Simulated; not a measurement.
# Rb2Li2Cr2Cl8, a composed functional: a self-consistent calculation at fixed positions

Program: an electronic-structure code (development build), plane waves with its own PAW datasets. The cell is a known structure type with other elements put in, at an estimated volume. It was generated, and needn't be a real material.

## Input

Lengths are in Å, energies in eV and positions fractional. Keys for the starting density, mixing and convergence are left out.

```yaml
crystal:
  lattice:
    - [6.51327547, 0.0, 0.0]
    - [-3.25663823, 5.64066747, 0.0]
    - [0.0, 0.0, 11.0622366]
  atoms:
    - { symbol: Rb, position: [0.0, 0.0, 0.0] }
    - { symbol: Rb, position: [0.0, 0.0, 0.5] }
    - { symbol: Li, position: [0.3333, 0.6667, 0.182] }
    - { symbol: Li, position: [0.6667, 0.3333, 0.682] }
    - { symbol: Cr, position: [0.3333, 0.6667, 0.7951] }
    - { symbol: Cr, position: [0.6667, 0.3333, 0.2951] }
    - { symbol: Cl, position: [0.3333, 0.6667, 0.9731] }
    - { symbol: Cl, position: [0.6667, 0.3333, 0.4731] }
    - { symbol: Cl, position: [0.3864, 0.349, 0.2387] }
    - { symbol: Cl, position: [0.651, 0.0374, 0.2387] }
    - { symbol: Cl, position: [0.9626, 0.6136, 0.2387] }
    - { symbol: Cl, position: [0.349, 0.3864, 0.7387] }
    - { symbol: Cl, position: [0.0374, 0.651, 0.7387] }
    - { symbol: Cl, position: [0.6136, 0.9626, 0.7387] }
kpoints:
  mp_grid: { grid: [3, 3, 2], shift: [0.0, 0.0, 0.0] }
magnetization:
  spin_polarized: false
scf:
  occupations: { method: fermi_dirac }
  lower_state_search: "off"
hamiltonian:
  pseudopotentials: { kind: paw }
  xc: { exchange: rpbe, correlation: pbe }
basis:
  ecutwfc: 420
```

## Result

- Free energy: -22400.4174 eV per cell, -1600.0298 eV per atom (its zero depends on the PAW datasets)
- Energy extrapolated to zero smearing: -22400.3176 eV per cell
- Valence electrons: 108
- k-points at the start of the run: 8
- Spin: not polarised

Electrons near each atom are the smooth valence density's integral over a sphere (radii in Å: Rb 1.40, Li 1.40, Cr 1.40, Cl 1.28). The spheres may overlap, only waves up to 11 Å⁻¹ are summed, and the values aren't ionic charges.

| Atom | Electrons |
|---|---|
| Rb 1 | 7.44 |
| Rb 2 | 7.44 |
| Li 3 | 2.94 |
| Li 4 | 2.94 |
| Cr 5 | 15.23 |
| Cr 6 | 15.23 |
| Cl 7 | 6.52 |
| Cl 8 | 6.52 |
| Cl 9 | 6.50 |
| Cl 10 | 6.50 |
| Cl 11 | 6.50 |
| Cl 12 | 6.50 |
| Cl 13 | 6.50 |
| Cl 14 | 6.50 |

Long-wave Fourier components of the smooth valence density, as its integral over the cell times exp(-iG·r), in electrons:

| h k l | d, Å | Re | Im |
|---|---|---|---|
| 1 0 0 | 5.641 | -11.1 | 0.00 |
| 0 1 0 | 5.641 | -11.1 | 0.00 |
| 1 -1 0 | 5.641 | -11.1 | 0.00 |
| 0 0 2 | 5.531 | -33.8 | 8.33 |
| 0 1 1 | 5.025 | -22.1 | 16.6 |
| 0 1 -1 | 5.025 | 22.1 | 16.6 |
| 1 0 1 | 5.025 | 22.1 | -16.6 |
| 1 0 -1 | 5.025 | -22.1 | -16.6 |
| 1 -1 1 | 5.025 | -22.0 | 16.6 |
| 1 -1 -1 | 5.025 | 22.0 | 16.6 |
| 1 0 2 | 3.949 | 20.5 | -5.37 |
| 1 0 -2 | 3.949 | 20.5 | 5.38 |
| 0 1 2 | 3.949 | 20.5 | -5.37 |
| 0 1 -2 | 3.949 | 20.5 | 5.38 |

This state isn't known to be the ground state.
